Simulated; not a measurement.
# BiCl2, PBE: a self-consistent calculation at fixed positions

Program: an electronic-structure code (development build), plane waves with its own PAW datasets. The system is an isolated atom, molecule or cluster in a periodic box.

## Input

Lengths are in Å, energies in eV and positions fractional. Keys for the starting density, mixing and convergence are left out.

```yaml
crystal:
  lattice:
    - [13.284549, 0.0, 0.0]
    - [0.0, 13.284549, 0.0]
    - [0.0, 0.0, 13.284549]
  atoms:
    - { symbol: Bi, position: [0.5, 0.5, 0.5], spin: 1.0 }
    - { symbol: Cl, position: [0.5, 0.5, 0.68374226], spin: 0.0 }
    - { symbol: Cl, position: [0.5, 0.5, 0.31625774], spin: 0.0 }
kpoints:
  mp_grid: { grid: [1, 1, 1], shift: [0.0, 0.0, 0.0] }
magnetization:
  spin_polarized: true
scf:
  occupations: { method: fermi_dirac }
hamiltonian:
  pseudopotentials: { kind: paw }
  xc: pbe
basis:
  ecutwfc: 420
```

## Result

- Free energy: -14555.6419 eV per cell, -4851.8806 eV per atom (its zero depends on the PAW datasets)
- Energy extrapolated to zero smearing: -14555.5719 eV per cell
- Valence electrons: 29
- k-points at the start of the run: 1
- Spin: collinear
- Total spin moment of the cell: about 1.0 μB

Electrons near each atom are the smooth valence density's integral over a sphere (radii in Å: Bi 1.40, Cl 1.28). The spheres may overlap, only waves up to 11 Å⁻¹ are summed, and the values aren't ionic charges. The spin moments are the program's own, from other spheres that don't overlap.

| Atom | Electrons | Spin moment, μB |
|---|---|---|
| Bi 1 | 12.70 | 0.19 |
| Cl 2 | 6.19 | 0.05 |
| Cl 3 | 6.19 | 0.05 |

Long-wave Fourier components of the smooth valence density, as its integral over the cell times exp(-iG·r), in electrons:

| h k l | d, Å | Re | Im |
|---|---|---|---|
| 0 0 1 | 13.284 | -19.6 | 0.00 |
| 0 1 0 | 13.284 | -27.9 | 0.00 |
| 1 0 0 | 13.284 | -27.9 | 0.00 |
| 0 1 1 | 9.394 | 18.9 | 0.00 |
| 0 1 -1 | 9.394 | 18.9 | 0.00 |
| 1 0 1 | 9.394 | 18.9 | 0.00 |
| 1 0 -1 | 9.394 | 18.9 | 0.00 |
| 1 1 0 | 9.394 | 26.9 | 0.00 |
| 1 -1 0 | 9.394 | 26.9 | 0.00 |
| 1 1 1 | 7.670 | -18.2 | 0.00 |
| 1 1 -1 | 7.670 | -18.2 | 0.00 |
| 1 -1 1 | 7.670 | -18.2 | 0.00 |
| 1 -1 -1 | 7.670 | -18.2 | 0.00 |
| 0 0 2 | 6.642 | 4.08 | 0.00 |

This state isn't known to be the ground state.
